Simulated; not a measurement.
# SBeO4, PBE: a self-consistent calculation at fixed positions

Program: an electronic-structure code (development build), plane waves with its own PAW datasets. The cell is strained, with displaced atoms. It was generated, and needn't be a real material.

## Input

Lengths are in Å, energies in eV and positions fractional. Keys for the starting density, mixing and convergence are left out.

```yaml
crystal:
  lattice:
    - [-0.011729, 4.380388, -0.026305]
    - [4.359746, -0.011729, 1.7e-05]
    - [2.173995, 2.204541, -3.374509]
  atoms:
    - { symbol: S, position: [0.998108, 0.998739, 0.01184] }
    - { symbol: Be, position: [0.743181, 0.248379, 0.501398] }
    - { symbol: O, position: [0.359598, 0.993159, 0.745256] }
    - { symbol: O, position: [0.00366, 0.098955, 0.26792] }
    - { symbol: O, position: [0.896317, 0.256994, 0.738129] }
    - { symbol: O, position: [0.731117, 0.627554, 0.269763] }
kpoints:
  mp_grid: { grid: [5, 5, 5], shift: [0.0, 0.5, 0.5] }
magnetization:
  spin_polarized: false
scf:
  occupations: { method: fermi_dirac, width: 0.0198 }
  lower_state_search: "off"
hamiltonian:
  pseudopotentials: { kind: paw }
  xc: pbe
basis:
  ecutwfc: 420
```

## Result

- Free energy: -3264.8453 eV per cell, -544.1409 eV per atom (its zero depends on the PAW datasets)
- Energy extrapolated to zero smearing: -3264.8453 eV per cell
- Valence electrons: 32
- k-points at the start of the run: 63
- Spin: not polarised

Electrons near each atom are the smooth valence density's integral over a sphere (radii in Å: S 1.32, Be 1.31, O 0.95). The spheres may overlap, only waves up to 11 Å⁻¹ are summed, and the values aren't ionic charges.

| Atom | Electrons |
|---|---|
| S 1 | 10.23 |
| Be 2 | 6.11 |
| O 3 | 6.07 |
| O 4 | 6.09 |
| O 5 | 6.02 |
| O 6 | 6.05 |

Long-wave Fourier components of the smooth valence density, as the integral over the cell of the density times exp(-iG·r), in electrons:

| h k l | d, Å | Re | Im |
|---|---|---|---|
| 1 0 1 | 3.690 | 7.92 | -5.20 |
| 0 1 1 | 3.658 | 8.18 | 4.96 |
| 0 1 0 | 3.658 | 8.24 | -4.77 |
| 1 0 0 | 3.650 | 8.03 | 4.76 |
| 0 0 1 | 3.361 | 0.38 | -0.11 |
| 1 -1 0 | 3.098 | 3.21 | -0.11 |
| 1 1 1 | 3.082 | 2.75 | 0.07 |
| 1 -1 1 | 2.288 | 0.77 | -10.7 |
| 1 1 2 | 2.281 | 1.50 | 10.4 |
| 1 -1 -1 | 2.268 | 1.16 | 10.5 |
| 1 1 0 | 2.262 | 1.87 | -10.7 |
| 2 0 1 | 2.190 | -6.29 | -0.13 |
| 0 2 1 | 2.180 | -5.84 | -0.27 |
| 1 0 2 | 2.005 | -3.02 | -2.06 |

This state isn't known to be the ground state.
